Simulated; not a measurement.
# Cu2O6V2, r2SCAN: a self-consistent calculation at fixed positions

Program: an electronic-structure code (development build), plane waves with its own PAW datasets. The cell is strained, with displaced atoms. It was generated, and needn't be a real material.

## Input

Lengths are in Å, energies in eV and positions fractional. Keys for the starting density, mixing and convergence are left out.

```yaml
crystal:
  lattice:
    - [2.524833, 4.403198, 0.008768]
    - [-2.587852, 4.439581, -0.009786]
    - [0.038547, -2.948148, 4.828138]
  atoms:
    - { symbol: Cu, position: [0.130982, 0.129711, 0.457384] }
    - { symbol: Cu, position: [0.829306, 0.864886, 0.576997] }
    - { symbol: O, position: [0.475651, 0.691024, 0.234417] }
    - { symbol: O, position: [0.046917, 0.458209, 0.21248] }
    - { symbol: O, position: [0.73634, 0.073445, 0.226582] }
    - { symbol: O, position: [0.565113, 0.265551, 0.749099] }
    - { symbol: O, position: [0.941874, 0.544973, 0.755691] }
    - { symbol: O, position: [0.297853, 0.907006, 0.784428] }
    - { symbol: V, position: [0.356154, 0.356631, 0.029393] }
    - { symbol: V, position: [0.673976, 0.618729, 0.949706] }
kpoints:
  mp_grid: { grid: [4, 4, 4], shift: [0.0, 0.0, 0.0] }
magnetization:
  spin_polarized: false
scf:
  occupations: { method: fermi_dirac }
  lower_state_search: "off"
hamiltonian:
  pseudopotentials: { kind: paw }
  xc: r2scan
basis:
  ecutwfc: 500
```

## Result

- Free energy: -22510.0619 eV per cell, -2251.0062 eV per atom (its zero depends on the PAW datasets)
- Energy extrapolated to zero smearing: -22510.0253 eV per cell
- Valence electrons: 100
- k-points at the start of the run: 36
- Spin: not polarised

Electrons near each atom are the smooth valence density's integral over a sphere (radii in Å: Cu 1.40, O 0.95, V 1.40). The spheres may overlap, only waves up to 11 Å⁻¹ are summed, and the values aren't ionic charges.

| Atom | Electrons |
|---|---|
| Cu 1 | 18.48 |
| Cu 2 | 18.60 |
| O 3 | 5.70 |
| O 4 | 5.66 |
| O 5 | 5.64 |
| O 6 | 5.73 |
| O 7 | 5.72 |
| O 8 | 5.66 |
| V 9 | 12.92 |
| V 10 | 13.24 |

Long-wave Fourier components of the smooth valence density, as its integral over the cell times exp(-iG·r), in electrons:

| h k l | d, Å | Re | Im |
|---|---|---|---|
| 0 0 1 | 4.828 | -7.04 | 4.78 |
| 0 1 0 | 4.249 | 5.17 | -0.35 |
| 1 1 -1 | 4.229 | 6.11 | 5.06 |
| 1 0 0 | 4.216 | 6.19 | 5.21 |
| 0 1 -1 | 3.804 | -22.0 | -1.87 |
| 1 1 0 | 3.773 | -12.8 | -1.21 |
| 1 0 -1 | 3.749 | -16.5 | -0.79 |
| 1 0 1 | 2.804 | -31.5 | -1.20 |
| 1 1 -2 | 2.801 | -33.0 | -7.73 |
| 0 1 1 | 2.801 | -36.2 | 1.62 |
| 1 2 -1 | 2.569 | 29.9 | 6.28 |
| 1 -1 0 | 2.556 | 28.4 | 1.13 |
| 2 1 -1 | 2.538 | 26.8 | 8.72 |
| 0 1 -2 | 2.435 | 0.04 | -2.09 |

This state isn't known to be the ground state.
